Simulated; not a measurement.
# Sb2La2Pd2, PBE: a self-consistent calculation at fixed positions

Program: an electronic-structure code (development build), plane waves with its own PAW datasets. The cell is a known structure type with other elements put in, then strained and with its atoms displaced. It was generated, and needn't be a real material.

## Input

Lengths are in Å, energies in eV and positions fractional. Keys for the starting density, mixing and convergence are left out.

```yaml
crystal:
  lattice:
    - [2.414198, 4.047985, -0.058844]
    - [-2.270538, 3.965043, -0.030395]
    - [-0.049557, -0.08975, 7.994942]
  atoms:
    - { symbol: Sb, position: [0.319729, 0.34833, 0.251793] }
    - { symbol: Sb, position: [0.673488, 0.655869, 0.745755] }
    - { symbol: La, position: [0.991089, 0.0081, 0.003054] }
    - { symbol: La, position: [0.001381, 0.996921, 0.504905] }
    - { symbol: Pd, position: [0.339228, 0.323468, 0.752044] }
    - { symbol: Pd, position: [0.673559, 0.671425, 0.243944] }
kpoints:
  mp_grid: { grid: [5, 5, 3], shift: [0.5, 0.0, 0.0] }
magnetization:
  spin_polarized: false
scf:
  occupations: { method: fermi_dirac }
  lower_state_search: "off"
hamiltonian:
  pseudopotentials: { kind: paw }
  xc: pbe
basis:
  ecutwfc: 420
```

## Result

- Free energy: -39421.5585 eV per cell, -6570.2598 eV per atom (its zero depends on the PAW datasets)
- Energy extrapolated to zero smearing: -39421.5383 eV per cell
- Valence electrons: 88
- k-points at the start of the run: 38
- Spin: not polarised

Electrons near each atom are the smooth valence density's integral over a sphere (radii in Å: Sb 1.40, La 1.40, Pd 1.40). The spheres may overlap, only waves up to 11 Å⁻¹ are summed, and the values aren't ionic charges.

| Atom | Electrons |
|---|---|
| Sb 1 | 13.30 |
| Sb 2 | 13.31 |
| La 3 | 8.18 |
| La 4 | 8.18 |
| Pd 5 | 17.36 |
| Pd 6 | 17.36 |

Long-wave Fourier components of the smooth valence density, as the integral over the cell of the density times exp(-iG·r), in electrons:

| h k l | d, Å | Re | Im |
|---|---|---|---|
| 0 0 1 | 7.993 | 0.34 | 0.11 |
| 1 0 0 | 4.106 | -11.8 | 0.65 |
| 1 1 0 | 4.004 | -14.0 | 0.38 |
| 0 0 2 | 3.997 | -37.8 | -1.65 |
| 0 1 0 | 3.981 | -13.5 | -0.23 |
| 1 0 -1 | 3.685 | -4.79 | 1.79 |
| 1 0 1 | 3.621 | 4.49 | -0.76 |
| 1 1 -1 | 3.612 | 4.17 | -0.90 |
| 0 1 -1 | 3.565 | -6.76 | -0.86 |
| 0 1 1 | 3.562 | 6.57 | 0.45 |
| 1 1 1 | 3.549 | -4.53 | 0.58 |
| 1 0 -2 | 2.895 | 24.7 | -0.08 |
| 1 1 -2 | 2.860 | 29.2 | -0.29 |
| 1 0 2 | 2.833 | 27.2 | -0.08 |

This state isn't known to be the ground state.
